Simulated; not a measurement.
# Ti2Pr2Ge2, PBE: a self-consistent calculation at fixed positions

Program: an electronic-structure code (development build), plane waves with its own PAW datasets. The cell is strained, with displaced atoms. It was generated, and needn't be a real material.

## Input

Lengths are in Å, energies in eV and positions fractional. Keys for the starting density, mixing and convergence are left out.

```yaml
crystal:
  lattice:
    - [4.202155, -0.025906, 0.0539]
    - [-0.025906, 4.049723, -0.028875]
    - [0.10306, -0.05521, 7.791079]
  atoms:
    - { symbol: Ti, position: [0.774239, 0.272161, 0.006468] }
    - { symbol: Ti, position: [0.269824, 0.818971, 0.005737] }
    - { symbol: Pr, position: [0.249763, 0.253388, 0.641321] }
    - { symbol: Pr, position: [0.730383, 0.77134, 0.329907] }
    - { symbol: Ge, position: [0.254721, 0.2508, 0.225662] }
    - { symbol: Ge, position: [0.791297, 0.74755, 0.772696] }
kpoints:
  mp_grid: { grid: [4, 5, 3], shift: [0.0, 0.5, 0.5] }
magnetization:
  spin_polarized: false
scf:
  occupations: { method: fermi_dirac }
  lower_state_search: "off"
hamiltonian:
  pseudopotentials: { kind: paw }
  xc: pbe
basis:
  ecutwfc: 420
```

## Result

- Free energy: -27460.6806 eV per cell, -4576.7801 eV per atom (its zero depends on the PAW datasets)
- Energy extrapolated to zero smearing: -27460.2188 eV per cell
- Valence electrons: 78
- k-points at the start of the run: 31
- Spin: not polarised

Electrons near each atom are the smooth valence density's integral over a sphere (radii in Å: Ti 1.40, Pr 1.40, Ge 1.40). The spheres may overlap, only waves up to 11 Å⁻¹ are summed, and the values aren't ionic charges.

| Atom | Electrons |
|---|---|
| Ti 1 | 10.92 |
| Ti 2 | 10.94 |
| Pr 3 | 10.43 |
| Pr 4 | 10.49 |
| Ge 5 | 13.26 |
| Ge 6 | 13.10 |

Long-wave Fourier components of the smooth valence density, as its integral over the cell times exp(-iG·r), in electrons:

| h k l | d, Å | Re | Im |
|---|---|---|---|
| 0 0 1 | 7.788 | 13.4 | -1.97 |
| 1 0 0 | 4.201 | 1.89 | -0.47 |
| 0 1 0 | 4.049 | 3.21 | -0.81 |
| 0 0 2 | 3.894 | -9.59 | -2.60 |
| 1 0 1 | 3.738 | -8.11 | 4.83 |
| 1 0 -1 | 3.658 | 10.1 | -2.95 |
| 0 1 -1 | 3.613 | 11.6 | 1.45 |
| 0 1 1 | 3.572 | -7.69 | -0.88 |
| 1 -1 0 | 2.933 | 15.5 | -3.46 |
| 1 1 0 | 2.898 | -16.6 | -2.97 |
| 1 0 2 | 2.893 | -16.4 | -1.37 |
| 0 1 -2 | 2.827 | 16.5 | -2.76 |
| 1 0 -2 | 2.820 | 12.9 | -1.63 |
| 0 1 2 | 2.787 | -12.7 | -1.83 |

This state isn't known to be the ground state.
